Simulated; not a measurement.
# SrN8B6, r2SCAN: a self-consistent calculation at fixed positions

Program: an electronic-structure code (development build), plane waves with its own PAW datasets. The cell is a known structure type with other elements put in, at an estimated volume. It was generated, and needn't be a real material.

## Input

Lengths are in Å, energies in eV and positions fractional. Keys for the starting density, mixing and convergence are left out.

```yaml
crystal:
  lattice:
    - [0.0, 0.0, 4.334002]
    - [3.545468, -4.179636, 2.167001]
    - [3.545468, 4.179636, -2.167001]
  atoms:
    - { symbol: Sr, position: [0.6592, 0.5, 0.5] }
    - { symbol: "N", position: [0.1106, 0.1839, 0.8161] }
    - { symbol: "N", position: [0.4784, 0.8161, 0.1839] }
    - { symbol: "N", position: [0.9911, 0.9848, 0.379] }
    - { symbol: "N", position: [0.5969, 0.0152, 0.621] }
    - { symbol: "N", position: [0.9911, 0.621, 0.0152] }
    - { symbol: "N", position: [0.5969, 0.379, 0.9848] }
    - { symbol: B, position: [0.7667, 0.873, 0.127] }
    - { symbol: B, position: [0.5127, 0.127, 0.873] }
    - { symbol: B, position: [0.30852, 0.04305, 0.36389] }
    - { symbol: B, position: [0.98768, 0.95695, 0.63611] }
    - { symbol: B, position: [0.30852, 0.63611, 0.95695] }
    - { symbol: B, position: [0.98768, 0.36389, 0.04305] }
    - { symbol: "N", position: [0.2144, 0.7087, 0.7087] }
    - { symbol: "N", position: [0.2144, 0.2913, 0.2913] }
kpoints:
  mp_grid: { grid: [5, 4, 4], shift: [0.5, 0.0, 0.0] }
magnetization:
  spin_polarized: false
scf:
  occupations: { method: fermi_dirac, width: 0.0567 }
  lower_state_search: "off"
hamiltonian:
  pseudopotentials: { kind: paw }
  xc: r2scan
basis:
  ecutwfc: 500
```

## Result

- Free energy: -7580.1963 eV per cell, -505.3464 eV per atom (its zero depends on the PAW datasets)
- Energy extrapolated to zero smearing: -7580.1635 eV per cell
- Valence electrons: 68
- k-points at the start of the run: 27
- Spin: not polarised

Electrons near each atom are the smooth valence density's integral over a sphere (radii in Å: Sr 1.40, N 1.02, B 1.15). The spheres may overlap, only waves up to 11 Å⁻¹ are summed, and the values aren't ionic charges.

| Atom | Electrons |
|---|---|
| Sr 1 | 8.15 |
| N 2 | 5.18 |
| N 3 | 5.18 |
| N 4 | 5.17 |
| N 5 | 5.17 |
| N 6 | 5.17 |
| N 7 | 5.17 |
| B 8 | 3.69 |
| B 9 | 3.69 |
| B 10 | 4.23 |
| B 11 | 4.23 |
| B 12 | 4.23 |
| B 13 | 4.23 |
| N 14 | 5.08 |
| N 15 | 5.08 |

Long-wave Fourier components of the smooth valence density, as its integral over the cell times exp(-iG·r), in electrons:

| h k l | d, Å | Re | Im |
|---|---|---|---|
| 0 0 1 | 5.407 | 0.67 | 0.00 |
| 0 1 0 | 5.407 | 0.67 | 0.00 |
| 0 1 -1 | 4.180 | -7.14 | 0.00 |
| 1 0 0 | 3.848 | -0.31 | -2.03 |
| 1 1 -1 | 3.848 | -0.31 | -2.03 |
| 1 0 -1 | 3.698 | 1.30 | -3.19 |
| 1 1 0 | 3.698 | 1.30 | -3.19 |
| 0 1 1 | 3.546 | -5.53 | 0.00 |
| 1 0 1 | 2.770 | 1.65 | -1.37 |
| 1 1 -2 | 2.770 | 1.65 | -1.37 |
| 1 -1 0 | 2.770 | 1.65 | -1.37 |
| 1 2 -1 | 2.770 | 1.65 | -1.37 |
| 0 0 2 | 2.704 | 2.23 | 0.00 |
| 0 2 0 | 2.704 | 2.23 | 0.00 |

This state isn't known to be the ground state.
